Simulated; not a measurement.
# Ba4Re2B4, LDA: a self-consistent calculation at fixed positions

Program: an electronic-structure code (development build), plane waves with its own PAW datasets. The cell is a known structure type with other elements put in, at an estimated volume. It was generated, and needn't be a real material.

## Input

Lengths are in Å, energies in eV and positions fractional. Keys for the starting density, mixing and convergence are left out.

```yaml
crystal:
  lattice:
    - [7.154138, 0.0, 0.0]
    - [0.0, 7.154138, 0.0]
    - [0.0, 0.0, 3.868183]
  atoms:
    - { symbol: Ba, position: [0.18, 0.68, 0.5] }
    - { symbol: Ba, position: [0.32, 0.18, 0.5] }
    - { symbol: Ba, position: [0.82, 0.32, 0.5] }
    - { symbol: Ba, position: [0.68, 0.82, 0.5] }
    - { symbol: Re, position: [0.0, 0.0, 0.0] }
    - { symbol: Re, position: [0.5, 0.5, 0.0] }
    - { symbol: B, position: [0.389, 0.889, 0.0] }
    - { symbol: B, position: [0.111, 0.389, 0.0] }
    - { symbol: B, position: [0.611, 0.111, 0.0] }
    - { symbol: B, position: [0.889, 0.611, 0.0] }
kpoints:
  mp_grid: { grid: [3, 3, 5], shift: [0.0, 0.0, 0.0] }
magnetization:
  spin_polarized: false
scf:
  occupations: { method: tetrahedron }
  lower_state_search: "off"
hamiltonian:
  pseudopotentials: { kind: paw }
  xc: lda
basis:
  ecutwfc: 420
```

## Result

- Free energy: -44918.2111 eV per cell, -4491.8211 eV per atom (its zero depends on the PAW datasets)
- Valence electrons: 82
- k-points at the start of the run: 9
- Spin: not polarised

Electrons near each atom are the smooth valence density's integral over a sphere (radii in Å: Ba 1.40, Re 1.40, B 1.15). The spheres may overlap, only waves up to 11 Å⁻¹ are summed, and the values aren't ionic charges.

| Atom | Electrons |
|---|---|
| Ba 1 | 7.57 |
| Ba 2 | 7.57 |
| Ba 3 | 7.57 |
| Ba 4 | 7.57 |
| Re 5 | 13.31 |
| Re 6 | 13.31 |
| B 7 | 2.38 |
| B 8 | 2.38 |
| B 9 | 2.38 |
| B 10 | 2.38 |

Long-wave Fourier components of the smooth valence density, as its integral over the cell times exp(-iG·r), in electrons:

| h k l | d, Å | Re | Im |
|---|---|---|---|
| 1 1 0 | 5.059 | 13.9 | 0.00 |
| 1 -1 0 | 5.059 | 13.9 | 0.00 |
| 0 0 1 | 3.868 | 7.83 | 0.00 |
| 0 2 0 | 3.577 | 8.82 | 0.00 |
| 2 0 0 | 3.577 | 8.82 | 0.00 |
| 1 2 0 | 3.199 | -7.07 | 0.00 |
| 1 -2 0 | 3.199 | 7.07 | 0.00 |
| 2 1 0 | 3.199 | 7.07 | 0.00 |
| 2 -1 0 | 3.199 | -7.07 | 0.00 |
| 1 1 1 | 3.073 | 16.1 | 0.00 |
| 1 1 -1 | 3.073 | 16.1 | 0.00 |
| 1 -1 1 | 3.073 | 16.1 | 0.00 |
| 1 -1 -1 | 3.073 | 16.1 | 0.00 |
| 0 2 1 | 2.626 | 21.2 | 0.00 |

This state isn't known to be the ground state.
